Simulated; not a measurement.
# Te6Cd4S2, a composed functional: a self-consistent calculation at fixed positions

Program: an electronic-structure code (development build), plane waves with its own PAW datasets. The cell is a crystal's, with a point defect. It was generated, and needn't be a real material.

## Input

Lengths are in Å, energies in eV and positions fractional. Keys for the starting density, mixing and convergence are left out.

```yaml
crystal:
  lattice:
    - [0.031155, 4.405477, 0.008084]
    - [10.746664, -2.125317, 0.01125]
    - [0.782672, -0.008626, -7.764442]
  atoms:
    - { symbol: Te, position: [0.407184, 0.830377, 0.864953] }
    - { symbol: Te, position: [0.568621, 0.171414, 0.122803] }
    - { symbol: Te, position: [0.187303, 0.202047, 0.650216] }
    - { symbol: Te, position: [0.938792, 0.825348, 0.306586] }
    - { symbol: Cd, position: [0.94189, 0.880908, 0.694008] }
    - { symbol: Cd, position: [0.06658, 0.079036, 0.328499] }
    - { symbol: Cd, position: [0.281801, 0.593011, 0.923098] }
    - { symbol: Cd, position: [0.667888, 0.424118, 0.053248] }
    - { symbol: Te, position: [0.38535, 0.698905, 0.555417] }
    - { symbol: S, position: [0.701802, 0.313516, 0.458414] }
    - { symbol: S, position: [0.295031, 0.499179, 0.302984] }
    - { symbol: Te, position: [0.780289, 0.46804, 0.683544] }
kpoints:
  mp_grid: { grid: [4, 2, 3], shift: [0.5, 0.5, 0.0] }
magnetization:
  spin_polarized: false
scf:
  occupations: { method: gaussian, width: 0.1501 }
  lower_state_search: "off"
hamiltonian:
  pseudopotentials: { kind: paw }
  xc:
    exchange: { pbe: { weight: 1.0, kappa: 0.479, mu: 0.2105 } }
    correlation: pbesol
basis:
  ecutwfc: 420
```

## Result

- Free energy: -76613.6592 eV per cell, -6384.4716 eV per atom (its zero depends on the PAW datasets)
- Energy extrapolated to zero smearing: -76613.6109 eV per cell
- Valence electrons: 188
- k-points at the start of the run: 12
- Spin: not polarised

Electrons near each atom are the smooth valence density's integral over a sphere (radii in Å: Te 1.40, Cd 1.40, S 1.32). The spheres may overlap, only waves up to 11 Å⁻¹ are summed, and the values aren't ionic charges.

| Atom | Electrons |
|---|---|
| Te 1 | 14.28 |
| Te 2 | 14.12 |
| Te 3 | 13.92 |
| Te 4 | 14.01 |
| Cd 5 | 18.83 |
| Cd 6 | 18.75 |
| Cd 7 | 18.80 |
| Cd 8 | 18.71 |
| Te 9 | 13.97 |
| S 10 | 5.07 |
| S 11 | 5.00 |
| Te 12 | 14.02 |

Long-wave Fourier components of the smooth valence density, as its integral over the cell times exp(-iG·r), in electrons:

| h k l | d, Å | Re | Im |
|---|---|---|---|
| 0 1 0 | 10.709 | -3.65 | 10.7 |
| 0 0 1 | 7.766 | -1.02 | 14.2 |
| 0 1 1 | 6.605 | -47.9 | -17.6 |
| 0 1 -1 | 6.010 | 2.00 | 10.7 |
| 0 2 0 | 5.354 | -2.14 | 4.80 |
| 0 2 1 | 4.627 | -1.85 | -2.49 |
| 1 0 0 | 4.327 | 4.40 | -7.02 |
| 1 -1 0 | 4.303 | 15.4 | -13.1 |
| 0 2 -1 | 4.217 | 31.6 | 6.86 |
| 0 0 2 | 3.883 | -11.4 | -8.87 |
| 1 0 1 | 3.807 | -21.7 | 0.84 |
| 1 -1 -1 | 3.801 | -18.2 | 4.44 |
| 1 1 0 | 3.773 | 46.4 | -5.54 |
| 0 1 2 | 3.772 | -60.6 | 5.91 |

This state isn't known to be the ground state.
